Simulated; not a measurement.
# IYbBi2O4, PBE: a self-consistent calculation at fixed positions

Program: an electronic-structure code (development build), plane waves with its own PAW datasets. The cell is strained, with displaced atoms. It was generated, and needn't be a real material.

## Input

Lengths are in Å, energies in eV and positions fractional. Keys for the starting density, mixing and convergence are left out.

```yaml
crystal:
  lattice:
    - [3.943322, 0.00073, -0.01079]
    - [0.00073, 3.982181, 0.010174]
    - [-0.026587, 0.02507, 9.682484]
  atoms:
    - { symbol: I, position: [0.95322, 0.026179, 0.523262] }
    - { symbol: Yb, position: [0.992657, 0.016017, 0.988349] }
    - { symbol: Bi, position: [0.512404, 0.539813, 0.754769] }
    - { symbol: Bi, position: [0.518074, 0.517391, 0.297014] }
    - { symbol: O, position: [0.502887, 0.961455, 0.882449] }
    - { symbol: O, position: [0.993114, 0.557773, 0.853827] }
    - { symbol: O, position: [0.449246, 0.982538, 0.133587] }
    - { symbol: O, position: [0.020915, 0.499836, 0.149983] }
kpoints:
  mp_grid: { grid: [5, 5, 2], shift: [0.0, 0.5, 0.5] }
magnetization:
  spin_polarized: false
scf:
  occupations: { method: fermi_dirac }
  lower_state_search: "off"
hamiltonian:
  pseudopotentials: { kind: paw }
  xc: pbe
basis:
  ecutwfc: 420
```

## Result

- Free energy: -48372.2739 eV per cell, -6046.5342 eV per atom (its zero depends on the PAW datasets)
- Energy extrapolated to zero smearing: -48372.1497 eV per cell
- Valence electrons: 95
- k-points at the start of the run: 25
- Spin: not polarised

Electrons near each atom are the smooth valence density's integral over a sphere (radii in Å: I 1.40, Yb 1.40, Bi 1.40, O 0.95). The spheres may overlap, only waves up to 11 Å⁻¹ are summed, and the values aren't ionic charges.

| Atom | Electrons |
|---|---|
| I 1 | 15.12 |
| Yb 2 | 22.07 |
| Bi 3 | 12.82 |
| Bi 4 | 12.50 |
| O 5 | 5.72 |
| O 6 | 5.72 |
| O 7 | 5.51 |
| O 8 | 5.51 |

Long-wave Fourier components of the smooth valence density, as its integral over the cell times exp(-iG·r), in electrons:

| h k l | d, Å | Re | Im |
|---|---|---|---|
| 0 0 1 | 9.682 | 18.6 | 4.04 |
| 0 0 2 | 4.841 | 9.29 | 5.86 |
| 0 1 0 | 3.982 | 11.6 | 3.25 |
| 1 0 0 | 3.943 | 11.1 | 4.35 |
| 0 1 1 | 3.689 | 7.47 | 4.94 |
| 0 1 -1 | 3.676 | 12.9 | -0.49 |
| 1 0 -1 | 3.659 | 10.7 | -6.71 |
| 1 0 1 | 3.645 | 6.32 | -1.41 |
| 0 0 3 | 3.227 | -2.85 | 6.53 |
| 0 1 2 | 3.083 | 40.0 | -11.6 |
| 0 1 -2 | 3.068 | 45.9 | -1.05 |
| 1 0 -2 | 3.066 | 39.9 | 7.99 |
| 1 0 2 | 3.049 | 35.6 | -2.81 |
| 1 1 0 | 2.803 | 22.6 | -4.37 |

This state isn't known to be the ground state.
